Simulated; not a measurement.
# Pd2Sb2La, a composed functional with spin-orbit coupling: a self-consistent calculation at fixed positions

Program: an electronic-structure code (development build), plane waves with its own PAW datasets. The cell is a known structure type with other elements put in, at an estimated volume. It was generated, and needn't be a real material.

## Input

Lengths are in Å, energies in eV and positions fractional. Keys for the starting density, mixing and convergence are left out.

```yaml
crystal:
  lattice:
    - [0.0, 4.63226, 0.0]
    - [4.63226, 0.0, 0.0]
    - [2.31613, 2.31613, -5.57933]
  atoms:
    - { symbol: Pd, position: [0.75, 0.25, 0.5] }
    - { symbol: Pd, position: [0.25, 0.75, 0.5] }
    - { symbol: Sb, position: [0.375, 0.375, 0.25] }
    - { symbol: Sb, position: [0.625, 0.625, 0.75] }
    - { symbol: La, position: [0.0, 0.0, 0.0] }
kpoints:
  mp_grid: { grid: [3, 3, 2], shift: [0, 0, 0] }
magnetization:
  noncollinear: true
  spin_orbit: true
scf:
  occupations: { method: methfessel_paxton, width: 0.0611 }
hamiltonian:
  pseudopotentials: { kind: paw_fr }
  xc:
    exchange: pbe
    correlation: pbe
    exx: { coeff: 0.444, omega: 0.172 }
basis:
  ecutwfc: 420
```

## Result

The hybrid ran on the mesh above. Its free energy and density were then corrected to a 4×4×3 mesh, by adding the change that a PBE run showed between the two meshes.

- Free energy: -33178.0628 eV per cell, -6635.6126 eV per atom (its zero depends on the PAW datasets)
- Valence electrons: 77
- k-points at the start of the run: 8
- Spin: spinor wavefunctions, with every site's spin moment under 0.01 μB

Electrons near each atom are the smooth valence density's integral over a sphere (radii in Å: Pd 1.40, Sb 1.40, La 1.40). The spheres may overlap, only waves up to 11 Å⁻¹ are summed, and the values aren't ionic charges.

| Atom | Electrons |
|---|---|
| Pd 1 | 17.42 |
| Pd 2 | 17.42 |
| Sb 3 | 13.19 |
| Sb 4 | 13.19 |
| La 5 | 7.98 |

Long-wave Fourier components of the smooth valence density, as the integral over the cell of the density times exp(-iG·r), in electrons:

| h k l | d, Å | Re | Im |
|---|---|---|---|
| 0 0 1 | 5.579 | -23.9 | 0.00 |
| 0 1 0 | 4.278 | -9.67 | 0.00 |
| 0 1 1 | 4.278 | -9.68 | 0.00 |
| 1 0 0 | 4.278 | -9.67 | 0.00 |
| 1 0 1 | 4.278 | -9.68 | 0.00 |
| 1 1 1 | 3.276 | -1.71 | 0.00 |
| 1 -1 0 | 3.276 | -1.71 | 0.00 |
| 0 1 2 | 2.900 | 15.8 | 0.00 |
| 0 1 -1 | 2.900 | 15.8 | 0.00 |
| 1 0 2 | 2.900 | 15.8 | 0.00 |
| 1 0 -1 | 2.900 | 15.8 | 0.00 |
| 1 1 0 | 2.825 | 25.8 | 0.00 |
| 1 1 2 | 2.825 | 25.8 | 0.00 |
| 1 -1 1 | 2.825 | 25.8 | 0.00 |

This state isn't known to be the ground state.
